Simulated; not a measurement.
# Co7Mo6, PBE: a self-consistent calculation at fixed positions

Program: an electronic-structure code (development build), plane waves with its own PAW datasets. The cell is a slab in vacuum. It was generated, and needn't be a real material.

## Input

Lengths are in Å, energies in eV and positions fractional. Keys for the starting density, mixing and convergence are left out.

```yaml
crystal:
  lattice:
    - [8.702943, 0.0, 0.0]
    - [-1.359379, 4.51531, 0.0]
    - [0.0, 0.0, 14.312973]
  atoms:
    - { symbol: Co, position: [0.717187, 0.363226, 0.163496] }
    - { symbol: Co, position: [0.700866, 0.847084, 0.166608] }
    - { symbol: Co, position: [0.766537, 0.085448, 0.012087] }
    - { symbol: Co, position: [0.188087, 0.609847, 0.120319] }
    - { symbol: Co, position: [0.1825, 0.131959, 0.120079] }
    - { symbol: Co, position: [0.156815, 0.314441, 0.269814] }
    - { symbol: Mo, position: [0.443583, 0.518042, 0.17125] }
    - { symbol: Mo, position: [0.475294, 0.979277, 0.080727] }
    - { symbol: Co, position: [0.985709, 0.225289, 0.130811] }
    - { symbol: Mo, position: [0.258853, 0.878998, 0.255069] }
    - { symbol: Mo, position: [0.655248, 0.547659, 0.01597] }
    - { symbol: Mo, position: [0.942771, 0.745609, 0.230848] }
    - { symbol: Mo, position: [0.954923, 0.673819, 0.038328] }
kpoints:
  mp_grid: { grid: [2, 4, 1], shift: [0.5, 0.5, 0.0] }
magnetization:
  spin_polarized: false
scf:
  occupations: { method: fermi_dirac, width: 0.1308 }
  lower_state_search: "off"
hamiltonian:
  pseudopotentials: { kind: paw }
  xc: pbe
basis:
  ecutwfc: 420
```

## Result

- Free energy: -65602.0445 eV per cell, -5046.3111 eV per atom (its zero depends on the PAW datasets)
- Energy extrapolated to zero smearing: -65601.3670 eV per cell
- Valence electrons: 203
- k-points at the start of the run: 4
- Spin: not polarised

Electrons near each atom are the smooth valence density's integral over a sphere (radii in Å: Co 1.39, Mo 1.40). The spheres may overlap, only waves up to 11 Å⁻¹ are summed, and the values aren't ionic charges.

| Atom | Electrons |
|---|---|
| Co 1 | 17.01 |
| Co 2 | 17.16 |
| Co 3 | 16.72 |
| Co 4 | 17.50 |
| Co 5 | 17.66 |
| Co 6 | 16.71 |
| Mo 7 | 12.79 |
| Mo 8 | 12.66 |
| Co 9 | 17.69 |
| Mo 10 | 12.72 |
| Mo 11 | 12.76 |
| Mo 12 | 12.56 |
| Mo 13 | 12.59 |

Long-wave Fourier components of the smooth valence density, as its integral over the cell times exp(-iG·r), in electrons:

| h k l | d, Å | Re | Im |
|---|---|---|---|
| 0 0 1 | 14.313 | 114 | -132 |
| 1 0 0 | 8.334 | 23.2 | 5.14 |
| 1 0 1 | 7.202 | -9.15 | 4.64 |
| 1 0 -1 | 7.202 | 21.7 | 42.6 |
| 0 0 2 | 7.157 | -15.9 | -106 |
| 1 0 2 | 5.429 | -4.75 | 25.7 |
| 1 0 -2 | 5.429 | -14.5 | 38.8 |
| 0 0 3 | 4.771 | -35.6 | -22.3 |
| 1 -1 0 | 4.558 | 4.70 | 13.4 |
| 0 1 0 | 4.515 | -1.03 | -3.58 |
| 1 -1 1 | 4.343 | 5.85 | -0.25 |
| 1 -1 -1 | 4.343 | -13.5 | 16.2 |
| 0 1 1 | 4.306 | -0.57 | 2.28 |
| 0 1 -1 | 4.306 | 5.51 | -5.86 |

This state isn't known to be the ground state.
